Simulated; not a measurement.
# Li4Zn2Sn2Se8, PBE: a self-consistent calculation at fixed positions

Program: an electronic-structure code (development build), plane waves with its own PAW datasets. The cell matches entry 7035178 of the Crystallography Open Database, at 1.034 times its volume per atom.

## Input

Lengths are in Å, energies in eV and positions fractional. Keys for the starting density, mixing and convergence are left out.

```yaml
crystal:
  lattice:
    - [6.760169, 0.0, 0.0]
    - [0.0, 7.109565, 0.0]
    - [-0.007342, 0.0, 8.417244]
  atoms:
    - { symbol: Li, position: [0.375, 0.159, 0.358] }
    - { symbol: Li, position: [0.875, 0.841, 0.858] }
    - { symbol: Li, position: [0.371, 0.6693, 0.092] }
    - { symbol: Li, position: [0.871, 0.3307, 0.592] }
    - { symbol: Zn, position: [0.36664, 0.67509, 0.61002] }
    - { symbol: Zn, position: [0.86664, 0.32491, 0.11002] }
    - { symbol: Sn, position: [0.86643, 0.82667, 0.35889] }
    - { symbol: Sn, position: [0.36643, 0.17333, 0.85889] }
    - { symbol: Se, position: [0.48956, 0.8181, 0.36109] }
    - { symbol: Se, position: [0.98956, 0.1819, 0.86109] }
    - { symbol: Se, position: [0.48933, 0.343, 0.61073] }
    - { symbol: Se, position: [0.98933, 0.657, 0.11073] }
    - { symbol: Se, position: [0.48955, 0.83501, 0.8544] }
    - { symbol: Se, position: [0.98955, 0.16499, 0.3544] }
    - { symbol: Se, position: [0.997, 0.67102, 0.60871] }
    - { symbol: Se, position: [0.497, 0.32898, 0.10871] }
kpoints:
  mp_grid: { grid: [3, 3, 2], shift: [0.0, 0.0, 0.5] }
magnetization:
  spin_polarized: false
scf:
  occupations: { method: fermi_dirac }
  lower_state_search: "off"
hamiltonian:
  pseudopotentials: { kind: paw }
  xc: pbe
basis:
  ecutwfc: 420
```

## Result

- Free energy: -63270.9565 eV per cell, -3954.4348 eV per atom (its zero depends on the PAW datasets)
- Energy extrapolated to zero smearing: -63270.9565 eV per cell
- Valence electrons: 192
- k-points at the start of the run: 6
- Spin: not polarised

Electrons near each atom are the smooth valence density's integral over a sphere (radii in Å: Li 1.40, Zn 1.40, Sn 1.40, Se 1.40). The spheres may overlap, only waves up to 11 Å⁻¹ are summed, and the values aren't ionic charges.

| Atom | Electrons |
|---|---|
| Li 1 | 2.76 |
| Li 2 | 2.76 |
| Li 3 | 2.79 |
| Li 4 | 2.79 |
| Zn 5 | 11.28 |
| Zn 6 | 11.28 |
| Sn 7 | 12.32 |
| Sn 8 | 12.32 |
| Se 9 | 15.10 |
| Se 10 | 15.10 |
| Se 11 | 15.08 |
| Se 12 | 15.08 |
| Se 13 | 15.10 |
| Se 14 | 15.10 |
| Se 15 | 15.09 |
| Se 16 | 15.09 |

Long-wave Fourier components of the smooth valence density, as the integral over the cell of the density times exp(-iG·r), in electrons:

| h k l | d, Å | Re | Im |
|---|---|---|---|
| 0 1 0 | 7.110 | -1.37 | 0.00 |
| 0 1 1 | 5.431 | 2.70 | -23.9 |
| 0 1 -1 | 5.431 | -2.70 | -23.9 |
| 1 0 -1 | 5.273 | -18.0 | 18.7 |
| 1 0 1 | 5.269 | 20.4 | -15.4 |
| 1 1 0 | 4.899 | 0.48 | -0.83 |
| 1 -1 0 | 4.899 | -0.48 | 0.83 |
| 1 1 -1 | 4.235 | -9.24 | -6.42 |
| 1 -1 -1 | 4.235 | -9.24 | -6.42 |
| 1 1 1 | 4.233 | -8.21 | -9.28 |
| 1 -1 1 | 4.233 | -8.21 | -9.28 |
| 0 0 2 | 4.209 | -0.83 | 0.57 |
| 0 1 2 | 3.622 | -14.2 | 67.1 |
| 0 1 -2 | 3.622 | -14.2 | -67.1 |

This state isn't known to be the ground state.
